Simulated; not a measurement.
# Ni4P4Pr2, PBE: a self-consistent calculation at fixed positions

Program: an electronic-structure code (development build), plane waves with its own PAW datasets. The cell is disordered. It was generated, and needn't be a real material.

## Input

Lengths are in Å, energies in eV and positions fractional. Keys for the starting density, mixing and convergence are left out.

```yaml
crystal:
  lattice:
    - [5.972283, -0.743082, 0.511306]
    - [-0.12482, 5.116271, 0.275258]
    - [-0.462177, -0.877282, 5.479568]
  atoms:
    - { symbol: Ni, position: [0.371579, 0.535319, 0.184201] }
    - { symbol: Ni, position: [0.968695, 0.053952, 0.806242] }
    - { symbol: Ni, position: [0.573544, 0.44948, 0.814412] }
    - { symbol: Ni, position: [0.285418, 0.068251, 0.067469] }
    - { symbol: P, position: [0.294187, 0.705702, 0.78879] }
    - { symbol: P, position: [0.615358, 0.899718, 0.969776] }
    - { symbol: P, position: [0.111299, 0.953665, 0.422998] }
    - { symbol: P, position: [0.936552, 0.597998, 0.708976] }
    - { symbol: Pr, position: [0.888927, 0.475415, 0.203035] }
    - { symbol: Pr, position: [0.59144, 0.983731, 0.482145] }
kpoints:
  mp_grid: { grid: [3, 4, 3], shift: [0.0, 0.5, 0.5] }
magnetization:
  spin_polarized: false
scf:
  occupations: { method: fermi_dirac, width: 0.0314 }
  lower_state_search: "off"
hamiltonian:
  pseudopotentials: { kind: paw }
  xc: pbe
basis:
  ecutwfc: 420
```

## Result

- Free energy: -40252.4400 eV per cell, -4025.2440 eV per atom (its zero depends on the PAW datasets)
- Energy extrapolated to zero smearing: -40252.3971 eV per cell
- Valence electrons: 118
- k-points at the start of the run: 18
- Spin: not polarised

Electrons near each atom are the smooth valence density's integral over a sphere (radii in Å: Ni 1.38, P 1.39, Pr 1.40). The spheres may overlap, only waves up to 11 Å⁻¹ are summed, and the values aren't ionic charges.

| Atom | Electrons |
|---|---|
| Ni 1 | 17.55 |
| Ni 2 | 17.78 |
| Ni 3 | 17.82 |
| Ni 4 | 17.84 |
| P 5 | 4.95 |
| P 6 | 4.92 |
| P 7 | 4.58 |
| P 8 | 4.83 |
| Pr 9 | 10.50 |
| Pr 10 | 10.58 |

Long-wave Fourier components of the smooth valence density, as its integral over the cell times exp(-iG·r), in electrons:

| h k l | d, Å | Re | Im |
|---|---|---|---|
| 1 0 0 | 5.978 | -11.9 | -7.67 |
| 0 0 1 | 5.539 | 27.1 | 4.36 |
| 0 1 0 | 5.047 | 1.27 | -5.63 |
| 1 -1 0 | 4.156 | 19.1 | -4.50 |
| 1 0 1 | 4.076 | -23.8 | -6.63 |
| 1 0 -1 | 4.051 | 15.6 | -22.3 |
| 0 1 -1 | 3.933 | -8.17 | -18.8 |
| 1 1 0 | 3.614 | 21.3 | -10.1 |
| 0 1 1 | 3.557 | 1.92 | 2.43 |
| 1 -1 1 | 3.473 | 20.3 | 5.51 |
| 1 -1 -1 | 3.194 | 10.8 | -24.6 |
| 1 1 -1 | 3.126 | 7.31 | -33.2 |
| 2 0 0 | 2.989 | 11.5 | 13.0 |
| 1 1 1 | 2.936 | 10.3 | 9.67 |

This state isn't known to be the ground state.
